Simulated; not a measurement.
# Mg2Se2Zn2Sb2, r2SCAN: a self-consistent calculation at fixed positions

Program: an electronic-structure code (development build), plane waves with its own PAW datasets. The cell is a known structure type with other elements put in, then strained and with its atoms displaced. It was generated, and needn't be a real material.

## Input

Lengths are in Å, energies in eV and positions fractional. Keys for the starting density, mixing and convergence are left out.

```yaml
crystal:
  lattice:
    - [4.267989, -0.074292, -0.015534]
    - [-0.074292, 4.277257, -0.018698]
    - [-0.034225, -0.041197, 10.066759]
  atoms:
    - { symbol: Mg, position: [0.782577, 0.72035, 0.365321] }
    - { symbol: Mg, position: [0.246992, 0.233135, 0.669164] }
    - { symbol: Se, position: [0.248563, 0.7375, 0.496663] }
    - { symbol: Se, position: [0.694296, 0.194825, 0.503848] }
    - { symbol: Zn, position: [0.175856, 0.787168, 0.993709] }
    - { symbol: Zn, position: [0.753634, 0.217343, 0.987825] }
    - { symbol: Sb, position: [0.232707, 0.200249, 0.141366] }
    - { symbol: Sb, position: [0.746601, 0.703631, 0.803505] }
kpoints:
  mp_grid: { grid: [4, 4, 2], shift: [0.0, 0.0, 0.0] }
magnetization:
  spin_polarized: false
scf:
  occupations: { method: fermi_dirac }
  lower_state_search: "off"
hamiltonian:
  pseudopotentials: { kind: paw }
  xc: r2scan
basis:
  ecutwfc: 500
```

## Result

- Free energy: -34459.4056 eV per cell, -4307.4257 eV per atom (its zero depends on the PAW datasets)
- Energy extrapolated to zero smearing: -34459.3609 eV per cell
- Valence electrons: 106
- k-points at the start of the run: 20
- Spin: not polarised

Electrons near each atom are the smooth valence density's integral over a sphere (radii in Å: Mg 1.40, Se 1.40, Zn 1.40, Sb 1.40). The spheres may overlap, only waves up to 11 Å⁻¹ are summed, and the values aren't ionic charges.

| Atom | Electrons |
|---|---|
| Mg 1 | 9.04 |
| Mg 2 | 8.78 |
| Se 3 | 15.17 |
| Se 4 | 15.16 |
| Zn 5 | 11.43 |
| Zn 6 | 11.29 |
| Sb 7 | 13.31 |
| Sb 8 | 13.17 |

Long-wave Fourier components of the smooth valence density, as its integral over the cell times exp(-iG·r), in electrons:

| h k l | d, Å | Re | Im |
|---|---|---|---|
| 0 0 1 | 10.066 | -5.09 | 4.97 |
| 0 0 2 | 5.033 | 30.8 | -0.81 |
| 0 1 0 | 4.275 | 7.29 | 0.62 |
| 1 0 0 | 4.266 | 3.09 | 0.14 |
| 0 1 -1 | 3.947 | 6.98 | -1.77 |
| 1 0 -1 | 3.938 | 15.3 | -0.60 |
| 0 1 1 | 3.923 | -1.92 | -8.56 |
| 1 0 1 | 3.918 | 1.17 | -4.84 |
| 0 0 3 | 3.355 | -9.18 | -11.1 |
| 0 1 -2 | 3.272 | 36.4 | 4.76 |
| 1 0 -2 | 3.266 | 28.3 | -3.06 |
| 0 1 2 | 3.245 | -20.0 | -7.92 |
| 1 0 2 | 3.243 | -28.0 | -1.48 |
| 1 -1 0 | 3.074 | -5.73 | -10.5 |

This state isn't known to be the ground state.
